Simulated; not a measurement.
# Tl4Sn4Cs2CaH4, PBE: a self-consistent calculation at fixed positions

Program: an electronic-structure code (development build), plane waves with its own PAW datasets. The cell is a stack of two films. It was generated, and needn't be a real material.

## Input

Lengths are in Å, energies in eV and positions fractional. Keys for the starting density, mixing and convergence are left out.

```yaml
crystal:
  lattice:
    - [4.938268, 0.257635, -0.05308]
    - [0.23805, 4.449346, 0.147241]
    - [-0.202712, 0.608575, 19.173975]
  atoms:
    - { symbol: Tl, position: [0.209299, 0.388048, 0.218336] }
    - { symbol: Tl, position: [0.197233, 0.378532, 0.491514] }
    - { symbol: Sn, position: [0.21723, 0.792615, 0.065622] }
    - { symbol: Sn, position: [0.203768, 0.808839, 0.355534] }
    - { symbol: Sn, position: [0.736532, 0.858747, 0.216539] }
    - { symbol: Sn, position: [0.697257, 0.828693, 0.504978] }
    - { symbol: Tl, position: [0.677076, 0.34267, 0.078702] }
    - { symbol: Tl, position: [0.714985, 0.335808, 0.370222] }
    - { symbol: Cs, position: [0.791047, 0.833294, 0.641856] }
    - { symbol: Cs, position: [0.26388, 0.310915, 0.799506] }
    - { symbol: Ca, position: [0.753531, 0.796408, 0.924016] }
    - { symbol: H, position: [0.739093, 0.822149, 0.803976] }
    - { symbol: H, position: [0.266897, 0.337976, 0.63376] }
    - { symbol: H, position: [0.773597, 0.343328, 0.922865] }
    - { symbol: H, position: [0.253628, 0.824476, 0.917332] }
kpoints:
  mp_grid: { grid: [4, 4, 1], shift: [0.0, 0.0, 0.5] }
magnetization:
  spin_polarized: false
scf:
  occupations: { method: methfessel_paxton, width: 0.0151 }
  lower_state_search: "off"
hamiltonian:
  pseudopotentials: { kind: paw }
  xc: pbe
basis:
  ecutwfc: 420
```

## Result

- Free energy: -83092.9038 eV per cell, -5539.5269 eV per atom (its zero depends on the PAW datasets)
- Energy extrapolated to zero smearing: -83092.9036 eV per cell
- Valence electrons: 140
- k-points at the start of the run: 10
- Spin: not polarised

Electrons near each atom are the smooth valence density's integral over a sphere (radii in Å: Tl 1.40, Sn 1.40, Cs 1.40, Ca 1.40, H 0.66). The spheres may overlap, only waves up to 11 Å⁻¹ are summed, and the values aren't ionic charges.

| Atom | Electrons |
|---|---|
| Tl 1 | 11.25 |
| Tl 2 | 11.25 |
| Sn 3 | 12.07 |
| Sn 4 | 12.09 |
| Sn 5 | 12.08 |
| Sn 6 | 12.24 |
| Tl 7 | 11.26 |
| Tl 8 | 11.25 |
| Cs 9 | 6.77 |
| Cs 10 | 6.69 |
| Ca 11 | 8.41 |
| H 12 | 0.61 |
| H 13 | 0.57 |
| H 14 | 0.65 |
| H 15 | 0.60 |

Long-wave Fourier components of the smooth valence density, as its integral over the cell times exp(-iG·r), in electrons:

| h k l | d, Å | Re | Im |
|---|---|---|---|
| 0 0 1 | 19.139 | -7.16 | -35.7 |
| 0 0 2 | 9.569 | 11.1 | 1.28 |
| 0 0 3 | 6.380 | -10.2 | -6.70 |
| 1 0 0 | 4.916 | 1.16 | 7.05 |
| 1 0 -1 | 4.792 | 1.08 | 0.75 |
| 0 0 4 | 4.785 | 3.11 | -5.38 |
| 1 0 1 | 4.731 | -5.61 | -1.09 |
| 0 1 0 | 4.424 | -3.30 | 15.4 |
| 1 0 -2 | 4.421 | -5.65 | 4.64 |
| 0 1 1 | 4.374 | 1.95 | 6.33 |
| 1 0 2 | 4.326 | -0.11 | 7.55 |
| 0 1 -1 | 4.248 | -0.46 | -1.57 |
| 0 1 2 | 4.121 | 0.46 | 6.59 |
| 1 0 -3 | 3.945 | 15.6 | -3.20 |

This state isn't known to be the ground state.
